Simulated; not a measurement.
# N2Sb2Cr6, PBE: a self-consistent calculation at fixed positions

Program: an electronic-structure code (development build), plane waves with its own PAW datasets. The cell is a slab in vacuum. It was generated, and needn't be a real material.

## Input

Lengths are in Å, energies in eV and positions fractional. Keys for the starting density, mixing and convergence are left out.

```yaml
crystal:
  lattice:
    - [5.65635, 0.0, 0.0]
    - [-2.809362, -9.577534, 0.0]
    - [0.0, 0.0, 19.36655953]
  atoms:
    - { symbol: "N", position: [0.808247, 0.330661, 0.5295339], spin: 0.0 }
    - { symbol: "N", position: [0.435628, 0.59943, 0.45426955], spin: 0.0 }
    - { symbol: Sb, position: [0.635273, 0.967842, 0.49662451], spin: 0.0 }
    - { symbol: Sb, position: [0.994782, 0.693835, 0.56109912], spin: 0.0 }
    - { symbol: Cr, position: [0.181287, 0.690283, 0.43890088], spin: 3.0 }
    - { symbol: Cr, position: [0.166787, 0.426572, 0.50054216], spin: 3.0 }
    - { symbol: Cr, position: [0.691617, 0.497725, 0.48300997], spin: 3.0 }
    - { symbol: Cr, position: [0.447236, 0.233091, 0.54078762], spin: 3.0 }
    - { symbol: Cr, position: [0.502118, 0.704864, 0.55800253], spin: 3.0 }
    - { symbol: Cr, position: [0.124758, 0.957734, 0.4861475], spin: 3.0 }
kpoints:
  mp_grid: { grid: [4, 2, 1], shift: [0.5, 0.5, 0.0] }
magnetization:
  spin_polarized: true
scf:
  occupations: { method: fermi_dirac }
hamiltonian:
  pseudopotentials: { kind: paw }
  xc: pbe
efield:
  axis: 3
  dipole_correction: true
basis:
  ecutwfc: 420
```

## Result

- Free energy: -33992.9340 eV per cell, -3399.2934 eV per atom (its zero depends on the PAW datasets)
- Energy extrapolated to zero smearing: -33992.8399 eV per cell
- Valence electrons: 124
- k-points at the start of the run: 4
- Spin: collinear
- Total spin moment of the cell: about 22.0 μB

Electrons near each atom are the smooth valence density's integral over a sphere (radii in Å: N 1.02, Sb 1.40, Cr 1.40). The spheres may overlap, only waves up to 11 Å⁻¹ are summed, and the values aren't ionic charges. The spin moments are the program's own, from other spheres that don't overlap.

| Atom | Electrons | Spin moment, μB |
|---|---|---|
| N 1 | 4.62 | -0.51 |
| N 2 | 4.75 | -0.32 |
| Sb 3 | 13.05 | -0.25 |
| Sb 4 | 13.21 | -0.15 |
| Cr 5 | 13.25 | 2.75 |
| Cr 6 | 13.09 | 2.77 |
| Cr 7 | 13.20 | 2.65 |
| Cr 8 | 12.95 | 2.96 |
| Cr 9 | 12.97 | 3.21 |
| Cr 10 | 12.85 | 3.83 |

Long-wave Fourier components of the smooth valence density, as its integral over the cell times exp(-iG·r), in electrons:

| h k l | d, Å | Re | Im |
|---|---|---|---|
| 0 0 1 | 19.367 | -119 | 5.37 |
| 0 0 2 | 9.683 | 104 | -9.46 |
| 0 1 0 | 9.578 | -16.9 | 23.9 |
| 0 1 1 | 8.585 | 16.0 | -21.7 |
| 0 1 -1 | 8.585 | 15.2 | -21.0 |
| 0 1 2 | 6.809 | -13.4 | 14.8 |
| 0 1 -2 | 6.809 | -10.9 | 13.7 |
| 0 0 3 | 6.455 | -82.3 | 11.5 |
| 1 0 0 | 5.428 | -6.53 | -10.0 |
| 1 -1 0 | 5.422 | -8.68 | -8.33 |
| 0 1 3 | 5.353 | 10.0 | -5.07 |
| 0 1 -3 | 5.353 | 4.61 | -4.02 |
| 1 0 1 | 5.226 | 2.61 | 6.31 |
| 1 0 -1 | 5.226 | 10.3 | 12.0 |

A later search on this cell and these settings reached a state 2.4 meV per atom lower, so the state above isn't the ground state.
